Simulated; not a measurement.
# B4Rh2, a composed functional: a self-consistent calculation at fixed positions

Program: an electronic-structure code (development build), plane waves with its own PAW datasets. The cell is a known structure type with other elements put in, then strained and with its atoms displaced. It was generated, and needn't be a real material.

## Input

Lengths are in Å, energies in eV and positions fractional. Keys for the starting density, mixing and convergence are left out.

```yaml
crystal:
  lattice:
    - [-0.040199, -0.013669, 4.332598]
    - [2.620276, -2.676199, 2.149956]
    - [2.662689, 2.678413, -2.199483]
  atoms:
    - { symbol: B, position: [0.726961, 0.428903, 0.864322] }
    - { symbol: B, position: [0.184499, 0.201343, 0.564169] }
    - { symbol: B, position: [0.31474, 0.562661, 0.138312] }
    - { symbol: B, position: [0.81596, 0.856975, 0.480213] }
    - { symbol: Rh, position: [0.28878, 0.949621, 0.018074] }
    - { symbol: Rh, position: [0.770226, 0.03475, 0.070612] }
kpoints:
  mp_grid: { grid: [4, 3, 3], shift: [0, 0, 0] }
magnetization:
  spin_polarized: false
scf:
  occupations: { method: fermi_dirac, width: 0.0773 }
hamiltonian:
  pseudopotentials: { kind: paw }
  xc:
    exchange: pbe
    correlation: pbe
    exx: { coeff: 0.376, omega: 0.19 }
basis:
  ecutwfc: 420
```

## Result

The hybrid ran on the mesh above. Its free energy and density were then corrected to a 5×5×5 mesh, by adding the change that a PBE run showed between the two meshes.

- Free energy: -13427.1495 eV per cell, -2237.8583 eV per atom (its zero depends on the PAW datasets)
- Valence electrons: 46
- k-points at the start of the run: 19
- Spin: not polarised

Electrons near each atom are the smooth valence density's integral over a sphere (radii in Å: B 1.15, Rh 1.40). The spheres may overlap, only waves up to 11 Å⁻¹ are summed, and the values aren't ionic charges.

| Atom | Electrons |
|---|---|
| B 1 | 2.64 |
| B 2 | 2.49 |
| B 3 | 3.04 |
| B 4 | 2.75 |
| Rh 5 | 17.75 |
| Rh 6 | 17.67 |

Long-wave Fourier components of the smooth valence density, as its integral over the cell times exp(-iG·r), in electrons:

| h k l | d, Å | Re | Im |
|---|---|---|---|
| 0 0 1 | 3.757 | 22.7 | -6.43 |
| 0 1 0 | 3.754 | 22.6 | 0.87 |
| 1 0 -1 | 3.381 | -5.46 | -0.96 |
| 1 1 -1 | 3.375 | 1.79 | 0.15 |
| 1 0 0 | 3.354 | -0.93 | 0.36 |
| 1 1 0 | 3.319 | 4.91 | -0.52 |
| 0 1 -1 | 2.670 | 14.9 | 6.22 |
| 0 1 1 | 2.641 | 15.8 | -3.84 |
| 2 1 -1 | 2.166 | -12.8 | 0.30 |
| 1 1 -2 | 2.101 | -2.39 | -0.58 |
| 1 0 -2 | 2.095 | -3.18 | -1.91 |
| 1 -1 0 | 2.090 | -3.81 | 1.33 |
| 1 -1 -1 | 2.089 | -8.46 | -0.48 |
| 1 2 -1 | 2.085 | 4.83 | 0.63 |

This state isn't known to be the ground state.
